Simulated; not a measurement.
# Cu2Te4Ga2, r2SCAN: a self-consistent calculation at fixed positions

Program: an electronic-structure code (development build), plane waves with its own PAW datasets. The cell is strained, with displaced atoms. It was generated, and needn't be a real material.

## Input

Lengths are in Å, energies in eV and positions fractional. Keys for the starting density, mixing and convergence are left out.

```yaml
crystal:
  lattice:
    - [0.036528, 6.042965, 0.139328]
    - [5.941908, 0.036528, -0.060844]
    - [3.049666, 2.901325, -6.105052]
  atoms:
    - { symbol: Cu, position: [0.014776, 0.017885, 0.975683] }
    - { symbol: Cu, position: [0.751337, 0.24044, 0.499049] }
    - { symbol: Te, position: [0.349643, 0.436812, 0.776638] }
    - { symbol: Te, position: [0.600211, 0.161846, 0.229266] }
    - { symbol: Te, position: [0.918257, 0.881183, 0.724256] }
    - { symbol: Te, position: [0.111263, 0.545375, 0.252131] }
    - { symbol: Ga, position: [0.480215, 0.465932, 0.036439] }
    - { symbol: Ga, position: [0.280197, 0.752499, 0.507295] }
kpoints:
  mp_grid: { grid: [3, 4, 3], shift: [0.5, 0.0, 0.0] }
magnetization:
  spin_polarized: false
scf:
  occupations: { method: fermi_dirac }
  lower_state_search: "off"
hamiltonian:
  pseudopotentials: { kind: paw }
  xc: r2scan
basis:
  ecutwfc: 500
```

## Result

- Free energy: -48820.0247 eV per cell, -6102.5031 eV per atom (its zero depends on the PAW datasets)
- Energy extrapolated to zero smearing: -48820.0212 eV per cell
- Valence electrons: 128
- k-points at the start of the run: 19
- Spin: not polarised

Electrons near each atom are the smooth valence density's integral over a sphere (radii in Å: Cu 1.40, Te 1.40, Ga 1.40). The spheres may overlap, only waves up to 11 Å⁻¹ are summed, and the values aren't ionic charges.

| Atom | Electrons |
|---|---|
| Cu 1 | 18.30 |
| Cu 2 | 18.51 |
| Te 3 | 14.41 |
| Te 4 | 14.50 |
| Te 5 | 14.25 |
| Te 6 | 14.27 |
| Ga 7 | 12.80 |
| Ga 8 | 12.27 |

Long-wave Fourier components of the smooth valence density, as the integral over the cell of the density times exp(-iG·r), in electrons:

| h k l | d, Å | Re | Im |
|---|---|---|---|
| 0 0 1 | 6.138 | 1.19 | 0.26 |
| 1 0 0 | 5.519 | 7.37 | -1.77 |
| 0 1 1 | 5.391 | -9.58 | 6.49 |
| 1 0 1 | 5.322 | 7.29 | -1.65 |
| 0 1 0 | 5.305 | -0.79 | -14.0 |
| 1 1 1 | 4.262 | -0.55 | 15.5 |
| 1 -1 0 | 4.208 | 0.00 | 6.05 |
| 1 -1 -1 | 3.548 | 51.8 | -41.4 |
| 1 1 0 | 3.530 | 50.2 | 39.1 |
| 1 1 2 | 3.473 | 51.8 | -40.2 |
| 1 0 -1 | 3.462 | 0.65 | -17.7 |
| 0 1 2 | 3.403 | 15.6 | -4.97 |
| 1 -1 1 | 3.398 | 45.0 | 35.0 |
| 0 1 -1 | 3.338 | 12.4 | -7.89 |

This state isn't known to be the ground state.
